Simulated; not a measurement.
# Ti2Fe4O8, r2SCAN: a self-consistent calculation at fixed positions

Program: an electronic-structure code (development build), plane waves with its own PAW datasets. The cell is a known structure type with other elements put in, at an estimated volume. It was generated, and needn't be a real material.

## Input

Lengths are in Å, energies in eV and positions fractional. Keys for the starting density, mixing and convergence are left out.

```yaml
crystal:
  lattice:
    - [4.70725326, 0.0, 0.0]
    - [-2.35362663, 4.07660447, 0.0]
    - [0.0, 0.0, 7.91711353]
  atoms:
    - { symbol: Ti, position: [0.0, 0.0, 0.25] }
    - { symbol: Ti, position: [0.0, 0.0, 0.75] }
    - { symbol: Fe, position: [0.3333, 0.6667, 0.05] }
    - { symbol: Fe, position: [0.6666, 0.3333, 0.55] }
    - { symbol: Fe, position: [0.3333, 0.6667, 0.45] }
    - { symbol: Fe, position: [0.6667, 0.3334, 0.95] }
    - { symbol: O, position: [0.3333, 0.6667, 0.25] }
    - { symbol: O, position: [0.6666, 0.3333, 0.75] }
    - { symbol: O, position: [0.6667, 0.0, 0.0] }
    - { symbol: O, position: [0.6667, 0.6667, 0.5] }
    - { symbol: O, position: [0.0, 0.6667, 0.0] }
    - { symbol: O, position: [0.3333, 0.0, 0.5] }
    - { symbol: O, position: [0.3333, 0.3333, 0.0] }
    - { symbol: O, position: [0.0, 0.3333, 0.5] }
kpoints:
  mp_grid: { grid: [5, 5, 3], shift: [0.0, 0.0, 0.0] }
magnetization:
  spin_polarized: false
scf:
  occupations: { method: cold, width: 0.0263 }
  lower_state_search: "off"
hamiltonian:
  pseudopotentials: { kind: paw }
  xc: r2scan
basis:
  ecutwfc: 500
```

## Result

- Free energy: -27483.9700 eV per cell, -1963.1407 eV per atom (its zero depends on the PAW datasets)
- Energy extrapolated to zero smearing: -27483.9699 eV per cell
- Valence electrons: 136
- k-points at the start of the run: 38
- Spin: not polarised

Electrons near each atom are the smooth valence density's integral over a sphere (radii in Å: Ti 1.40, Fe 1.40, O 0.95). The spheres may overlap, only waves up to 11 Å⁻¹ are summed, and the values aren't ionic charges.

| Atom | Electrons |
|---|---|
| Ti 1 | 10.42 |
| Ti 2 | 10.42 |
| Fe 3 | 19.94 |
| Fe 4 | 19.94 |
| Fe 5 | 19.94 |
| Fe 6 | 19.94 |
| O 7 | 6.09 |
| O 8 | 6.09 |
| O 9 | 6.04 |
| O 10 | 6.04 |
| O 11 | 6.04 |
| O 12 | 6.04 |
| O 13 | 6.04 |
| O 14 | 6.04 |

Long-wave Fourier components of the smooth valence density, as its integral over the cell times exp(-iG·r), in electrons:

| h k l | d, Å | Re | Im |
|---|---|---|---|
| 0 1 0 | 4.077 | -13.6 | 0.00 |
| 1 0 0 | 4.077 | -13.6 | -0.01 |
| 1 -1 0 | 4.077 | -13.6 | -0.01 |
| 0 0 2 | 3.959 | 44.8 | 0.00 |
| 0 1 1 | 3.624 | 21.8 | 0.00 |
| 0 1 -1 | 3.624 | -21.8 | 0.01 |
| 1 0 1 | 3.624 | -21.8 | 0.00 |
| 1 0 -1 | 3.624 | 21.8 | 0.01 |
| 1 -1 1 | 3.624 | 21.8 | 0.01 |
| 1 -1 -1 | 3.624 | -21.8 | -0.01 |
| 0 1 2 | 2.840 | -27.4 | 0.00 |
| 0 1 -2 | 2.840 | -27.4 | 0.01 |
| 1 0 2 | 2.840 | -27.4 | 0.00 |
| 1 0 -2 | 2.840 | -27.4 | 0.00 |

This state isn't known to be the ground state.
